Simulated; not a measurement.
# SiS2Zr2, PBE: a self-consistent calculation at fixed positions

Program: an electronic-structure code (development build), plane waves with its own PAW datasets. The cell is a crystal's, with a point defect. It was generated, and needn't be a real material.

## Input

Lengths are in Å, energies in eV and positions fractional. Keys for the starting density, mixing and convergence are left out.

```yaml
crystal:
  lattice:
    - [3.67095, 0.008631, -0.013299]
    - [0.008631, 3.657062, 0.008578]
    - [-0.030231, 0.0195, 8.247926]
  atoms:
    - { symbol: Si, position: [0.989111, 0.95618, 0.994532] }
    - { symbol: S, position: [0.000715, 0.519838, 0.628196] }
    - { symbol: S, position: [0.517229, 0.016392, 0.388375] }
    - { symbol: Zr, position: [0.009397, 0.569895, 0.267452] }
    - { symbol: Zr, position: [0.515082, 0.979728, 0.741037] }
kpoints:
  mp_grid: { grid: [5, 5, 3], shift: [0.5, 0.5, 0.5] }
magnetization:
  spin_polarized: false
scf:
  occupations: { method: fermi_dirac }
  lower_state_search: "off"
hamiltonian:
  pseudopotentials: { kind: paw }
  xc: pbe
basis:
  ecutwfc: 420
```

## Result

- Free energy: -10811.8258 eV per cell, -2162.3652 eV per atom (its zero depends on the PAW datasets)
- Energy extrapolated to zero smearing: -10811.7726 eV per cell
- Valence electrons: 40
- k-points at the start of the run: 38
- Spin: not polarised

Electrons near each atom are the smooth valence density's integral over a sphere (radii in Å: Si 1.40, S 1.32, Zr 1.40). The spheres may overlap, only waves up to 11 Å⁻¹ are summed, and the values aren't ionic charges.

| Atom | Electrons |
|---|---|
| Si 1 | 3.15 |
| S 2 | 5.37 |
| S 3 | 5.36 |
| Zr 4 | 9.87 |
| Zr 5 | 9.90 |

Long-wave Fourier components of the smooth valence density, as its integral over the cell times exp(-iG·r), in electrons:

| h k l | d, Å | Re | Im |
|---|---|---|---|
| 0 0 1 | 8.248 | -6.15 | 0.58 |
| 0 0 2 | 4.124 | -12.9 | 0.91 |
| 1 0 0 | 3.671 | 1.86 | 0.76 |
| 0 1 0 | 3.657 | 2.44 | 4.59 |
| 1 0 -1 | 3.363 | 2.08 | 8.68 |
| 0 1 1 | 3.349 | 2.93 | 8.27 |
| 1 0 1 | 3.345 | 0.46 | -8.90 |
| 0 1 -1 | 3.337 | -0.01 | -8.18 |
| 1 0 -2 | 2.752 | 0.39 | 2.55 |
| 0 0 3 | 2.749 | 6.22 | -0.59 |
| 0 1 2 | 2.743 | 0.64 | 0.12 |
| 1 0 2 | 2.732 | 0.07 | -2.69 |
| 0 1 -2 | 2.730 | 0.34 | -5.46 |
| 1 1 0 | 2.597 | -12.5 | 3.11 |

This state isn't known to be the ground state.
